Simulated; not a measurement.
# SnBaAg2Se4, a composed functional: a self-consistent calculation at fixed positions

Program: an electronic-structure code (development build), plane waves with its own PAW datasets. The cell is a known structure type with other elements put in, at an estimated volume. It was generated, and needn't be a real material.

## Input

Lengths are in Å, energies in eV and positions fractional. Keys for the starting density, mixing and convergence are left out.

```yaml
crystal:
  lattice:
    - [-3.546679, 3.649693, 4.147173]
    - [3.546679, -3.649693, 4.147173]
    - [3.546679, 3.649693, -4.147173]
  atoms:
    - { symbol: Sn, position: [0.5, 0.5, 0.0] }
    - { symbol: Ba, position: [0.0, 0.0, 0.0] }
    - { symbol: Ag, position: [0.7092, 0.2092, 0.5] }
    - { symbol: Ag, position: [0.2908, 0.7908, 0.5] }
    - { symbol: Se, position: [0.85125, 0.85325, 0.384] }
    - { symbol: Se, position: [0.46925, 0.46725, 0.616] }
    - { symbol: Se, position: [0.14875, 0.53275, 0.002] }
    - { symbol: Se, position: [0.53075, 0.14675, 0.998] }
kpoints:
  mp_grid: { grid: [4, 4, 4], shift: [0.5, 0.5, 0.5] }
magnetization:
  spin_polarized: false
scf:
  occupations: { method: fermi_dirac, width: 0.0597 }
  lower_state_search: "off"
hamiltonian:
  pseudopotentials: { kind: paw }
  xc: { exchange: { rpw86: 0.65, rpbe: 0.35 }, correlation: vwn5 }
basis:
  ecutwfc: 420
```

## Result

- Free energy: -49656.3875 eV per cell, -6207.0484 eV per atom (its zero depends on the PAW datasets)
- Energy extrapolated to zero smearing: -49656.3875 eV per cell
- Valence electrons: 126
- k-points at the start of the run: 17
- Spin: not polarised

Electrons near each atom are the smooth valence density's integral over a sphere (radii in Å: Sn 1.40, Ba 1.40, Ag 1.40, Se 1.40). The spheres may overlap, only waves up to 11 Å⁻¹ are summed, and the values aren't ionic charges.

| Atom | Electrons |
|---|---|
| Sn 1 | 12.74 |
| Ba 2 | 7.33 |
| Ag 3 | 18.02 |
| Ag 4 | 18.02 |
| Se 5 | 15.25 |
| Se 6 | 15.25 |
| Se 7 | 15.25 |
| Se 8 | 15.25 |

Long-wave Fourier components of the smooth valence density, as its integral over the cell times exp(-iG·r), in electrons:

| h k l | d, Å | Re | Im |
|---|---|---|---|
| 0 1 -1 | 5.480 | -24.0 | 0.00 |
| 1 0 0 | 5.480 | -24.0 | 0.00 |
| 0 1 0 | 5.391 | -6.79 | 0.00 |
| 1 0 -1 | 5.391 | -6.79 | 0.00 |
| 0 0 1 | 5.087 | -7.97 | 0.00 |
| 1 -1 0 | 5.087 | -7.97 | 0.00 |
| 1 1 -1 | 4.147 | -33.1 | 0.00 |
| 1 -1 1 | 3.650 | 6.42 | 0.00 |
| 1 -1 -1 | 3.547 | 5.35 | 0.00 |
| 0 2 -1 | 3.214 | 33.0 | -36.1 |
| 1 1 0 | 3.214 | 33.0 | 36.1 |
| 1 1 -2 | 3.214 | 33.0 | 36.1 |
| 2 0 -1 | 3.214 | 33.0 | -36.1 |
| 0 1 -2 | 3.022 | 7.86 | -23.7 |

This state isn't known to be the ground state.
